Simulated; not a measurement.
# P4In3Zn, r2SCAN: a self-consistent calculation at fixed positions

Program: an electronic-structure code (development build), plane waves with its own PAW datasets. The cell is a crystal's, with a point defect. It was generated, and needn't be a real material.

## Input

Lengths are in Å, energies in eV and positions fractional. Keys for the starting density, mixing and convergence are left out.

```yaml
crystal:
  lattice:
    - [-2.830413, -0.04592, 2.896007]
    - [2.914605, -5.866132, 3.072039]
    - [2.850862, 5.710548, 2.824614]
  atoms:
    - { symbol: P, position: [0.99174, 0.121701, 0.380849] }
    - { symbol: P, position: [0.992784, 0.626781, 0.872434] }
    - { symbol: P, position: [0.49142, 0.123872, 0.876946] }
    - { symbol: P, position: [0.474844, 0.620311, 0.382675] }
    - { symbol: In, position: [0.994361, 0.001527, 0.006193] }
    - { symbol: In, position: [0.000816, 0.506519, 0.504388] }
    - { symbol: Zn, position: [0.49297, 0.991396, 0.497482] }
    - { symbol: In, position: [0.508734, 0.515306, 0.00602] }
kpoints:
  mp_grid: { grid: [5, 3, 3], shift: [0.5, 0.5, 0.0] }
magnetization:
  spin_polarized: false
scf:
  occupations: { method: gaussian, width: 0.0175 }
  lower_state_search: "off"
hamiltonian:
  pseudopotentials: { kind: paw }
  xc: r2scan
basis:
  ecutwfc: 500
```

## Result

- Free energy: -23199.3031 eV per cell, -2899.9129 eV per atom (its zero depends on the PAW datasets)
- Energy extrapolated to zero smearing: -23199.3026 eV per cell
- Valence electrons: 71
- k-points at the start of the run: 23
- Spin: not polarised

Electrons near each atom are the smooth valence density's integral over a sphere (radii in Å: P 1.39, In 1.40, Zn 1.40). The spheres may overlap, only waves up to 11 Å⁻¹ are summed, and the values aren't ionic charges.

| Atom | Electrons |
|---|---|
| P 1 | 4.45 |
| P 2 | 4.71 |
| P 3 | 4.52 |
| P 4 | 4.66 |
| In 5 | 11.62 |
| In 6 | 11.68 |
| Zn 7 | 11.20 |
| In 8 | 11.60 |

Long-wave Fourier components of the smooth valence density, as its integral over the cell times exp(-iG·r), in electrons:

| h k l | d, Å | Re | Im |
|---|---|---|---|
| 0 1 0 | 6.834 | -0.29 | 2.05 |
| 0 0 1 | 6.596 | 0.08 | -0.47 |
| 0 1 -1 | 5.784 | 0.49 | 0.37 |
| 0 1 1 | 4.120 | -0.23 | -0.56 |
| 1 0 0 | 4.048 | -0.30 | 0.03 |
| 0 2 -1 | 3.544 | -0.97 | -1.25 |
| 1 1 0 | 3.531 | -0.37 | -1.21 |
| 1 0 1 | 3.458 | 0.45 | 1.81 |
| 0 1 -2 | 3.443 | 0.69 | 0.82 |
| 1 0 -1 | 3.442 | 0.75 | 0.93 |
| 1 -1 0 | 3.436 | -0.73 | 0.56 |
| 0 2 0 | 3.417 | 34.0 | -10.8 |
| 1 1 -1 | 3.351 | 32.5 | 9.14 |
| 0 0 2 | 3.298 | 33.5 | 7.30 |

This state isn't known to be the ground state.
